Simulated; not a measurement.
# Co2Re2O2, r2SCAN: a self-consistent calculation at fixed positions

Program: an electronic-structure code (development build), plane waves with its own PAW datasets. The cell is a known structure type with other elements put in, at an estimated volume. It was generated, and needn't be a real material.

## Input

Lengths are in Å, energies in eV and positions fractional. Keys for the starting density, mixing and convergence are left out.

```yaml
crystal:
  lattice:
    - [3.31374253, 0.0, 0.0]
    - [0.0, 2.89295057, 0.0]
    - [0.0, 0.0, 6.93431392]
  atoms:
    - { symbol: Co, position: [0.0, 0.5, 0.1148] }
    - { symbol: Co, position: [0.5, 0.0, 0.8852] }
    - { symbol: Re, position: [0.0, 0.0, 0.3279] }
    - { symbol: Re, position: [0.5, 0.5, 0.6721] }
    - { symbol: O, position: [0.0, 0.0, 0.9542] }
    - { symbol: O, position: [0.5, 0.5, 0.0458] }
kpoints:
  mp_grid: { grid: [5, 6, 3], shift: [0.0, 0.0, 0.0] }
magnetization:
  spin_polarized: false
scf:
  occupations: { method: gaussian, width: 0.209 }
  lower_state_search: "off"
hamiltonian:
  pseudopotentials: { kind: paw }
  xc: r2scan
basis:
  ecutwfc: 500
```

## Result

- Free energy: -33148.6687 eV per cell, -5524.7781 eV per atom (its zero depends on the PAW datasets)
- Energy extrapolated to zero smearing: -33148.6107 eV per cell
- Valence electrons: 76
- k-points at the start of the run: 24
- Spin: not polarised

Electrons near each atom are the smooth valence density's integral over a sphere (radii in Å: Co 1.39, Re 1.40, O 0.95). The spheres may overlap, only waves up to 11 Å⁻¹ are summed, and the values aren't ionic charges.

| Atom | Electrons |
|---|---|
| Co 1 | 20.14 |
| Co 2 | 20.14 |
| Re 3 | 13.96 |
| Re 4 | 13.96 |
| O 5 | 6.09 |
| O 6 | 6.09 |

Long-wave Fourier components of the smooth valence density, as its integral over the cell times exp(-iG·r), in electrons:

| h k l | d, Å | Re | Im |
|---|---|---|---|
| 0 0 1 | 6.934 | 22.2 | 0.00 |
| 0 0 2 | 3.467 | 0.71 | 0.00 |
| 1 0 1 | 2.990 | 0.00 | -28.7 |
| 1 0 -1 | 2.990 | 0.00 | 28.7 |
| 0 1 1 | 2.670 | 0.00 | 5.43 |
| 0 1 -1 | 2.670 | 0.00 | -5.43 |
| 1 0 2 | 2.396 | 0.00 | -7.76 |
| 1 0 -2 | 2.396 | 0.00 | 7.76 |
| 0 0 3 | 2.311 | 4.07 | 0.00 |
| 0 1 2 | 2.221 | 0.00 | 33.5 |
| 0 1 -2 | 2.221 | 0.00 | -33.5 |
| 1 1 0 | 2.179 | -3.15 | 0.00 |
| 1 -1 0 | 2.179 | -3.15 | 0.00 |
| 1 1 1 | 2.079 | -13.2 | 0.00 |

This state isn't known to be the ground state.
